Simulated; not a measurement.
# Cd12S11P, PBEsol: a self-consistent calculation at fixed positions

Program: an electronic-structure code (development build), plane waves with its own PAW datasets. The cell is a crystal's, with a point defect. It was generated, and needn't be a real material.

## Input

Lengths are in Å, energies in eV and positions fractional. Keys for the starting density, mixing and convergence are left out.

```yaml
crystal:
  lattice:
    - [0.0, 5.89385203, 5.89385203]
    - [5.89385203, 0.0, 5.89385203]
    - [8.84077804, 8.84077804, 0.0]
  atoms:
    - { symbol: Cd, position: [0.0, 0.0, 0.0] }
    - { symbol: Cd, position: [0.0, 0.0, 0.333333333] }
    - { symbol: Cd, position: [0.0, 0.0, 0.666666667] }
    - { symbol: Cd, position: [0.0, 0.5, 0.0] }
    - { symbol: Cd, position: [0.0, 0.5, 0.333333333] }
    - { symbol: Cd, position: [0.0, 0.5, 0.666666667] }
    - { symbol: Cd, position: [0.5, 0.0, 0.0] }
    - { symbol: Cd, position: [0.5, 0.0, 0.333333333] }
    - { symbol: Cd, position: [0.5, 0.0, 0.666666667] }
    - { symbol: Cd, position: [0.5, 0.5, 0.0] }
    - { symbol: Cd, position: [0.5, 0.5, 0.333333333] }
    - { symbol: Cd, position: [0.5, 0.5, 0.666666667] }
    - { symbol: S, position: [0.125, 0.125, 0.083333333] }
    - { symbol: S, position: [0.125, 0.125, 0.416666667] }
    - { symbol: S, position: [0.125, 0.125, 0.75] }
    - { symbol: S, position: [0.125, 0.625, 0.083333333] }
    - { symbol: S, position: [0.125, 0.625, 0.416666667] }
    - { symbol: S, position: [0.125, 0.625, 0.75] }
    - { symbol: S, position: [0.625, 0.125, 0.083333333] }
    - { symbol: S, position: [0.625, 0.125, 0.416666667] }
    - { symbol: S, position: [0.625, 0.125, 0.75] }
    - { symbol: S, position: [0.625, 0.625, 0.083333333] }
    - { symbol: S, position: [0.625, 0.625, 0.416666667] }
    - { symbol: P, position: [0.625, 0.625, 0.75], spin: 1.0 }
kpoints:
  mp_grid: { grid: [3, 3, 2], shift: [0.5, 0.5, 0.0] }
magnetization:
  spin_polarized: true
scf:
  occupations: { method: fermi_dirac, width: 0.0827 }
hamiltonian:
  pseudopotentials: { kind: paw }
  xc: pbesol
basis:
  ecutwfc: 420
```

## Result

- Free energy: -108695.4165 eV per cell, -4528.9757 eV per atom (its zero depends on the PAW datasets)
- Energy extrapolated to zero smearing: -108695.3464 eV per cell
- Valence electrons: 311
- k-points at the start of the run: 8
- Spin: collinear, with every site's spin moment under 0.01 μB

Electrons near each atom are the smooth valence density's integral over a sphere (radii in Å: Cd 1.40, S 1.32, P 1.39). The spheres may overlap, only waves up to 11 Å⁻¹ are summed, and the values aren't ionic charges.

| Atom | Electrons |
|---|---|
| Cd 1 | 18.74 |
| Cd 2 | 18.74 |
| Cd 3 | 18.74 |
| Cd 4 | 18.74 |
| Cd 5 | 18.75 |
| Cd 6 | 18.78 |
| Cd 7 | 18.74 |
| Cd 8 | 18.75 |
| Cd 9 | 18.78 |
| Cd 10 | 18.78 |
| Cd 11 | 18.75 |
| Cd 12 | 18.78 |
| S 13 | 5.32 |
| S 14 | 5.32 |
| S 15 | 5.30 |
| S 16 | 5.31 |
| S 17 | 5.31 |
| S 18 | 5.31 |
| S 19 | 5.31 |
| S 20 | 5.31 |
| S 21 | 5.31 |
| S 22 | 5.31 |
| S 23 | 5.31 |
| P 24 | 4.40 |

Long-wave Fourier components of the smooth valence density, as its integral over the cell times exp(-iG·r), in electrons:

| h k l | d, Å | Re | Im |
|---|---|---|---|
| 0 0 1 | 10.209 | 0.00 | -0.98 |
| 1 1 1 | 7.218 | -0.96 | 0.00 |
| 0 1 0 | 6.806 | 0.67 | -0.67 |
| 1 0 0 | 6.806 | 0.67 | -0.67 |
| 0 1 1 | 6.806 | 0.67 | 0.67 |
| 1 0 1 | 6.806 | 0.67 | 0.67 |
| 1 1 0 | 5.894 | 0.00 | 0.96 |
| 1 1 2 | 5.894 | 0.00 | -0.96 |
| 0 0 2 | 5.104 | 0.98 | 0.00 |
| 0 1 -1 | 4.952 | -0.69 | -0.68 |
| 1 0 -1 | 4.952 | -0.69 | -0.68 |
| 0 1 2 | 4.952 | -0.66 | 0.66 |
| 1 0 2 | 4.952 | -0.66 | 0.66 |
| 1 -1 0 | 4.168 | -0.97 | 0.00 |

This state isn't known to be the ground state.
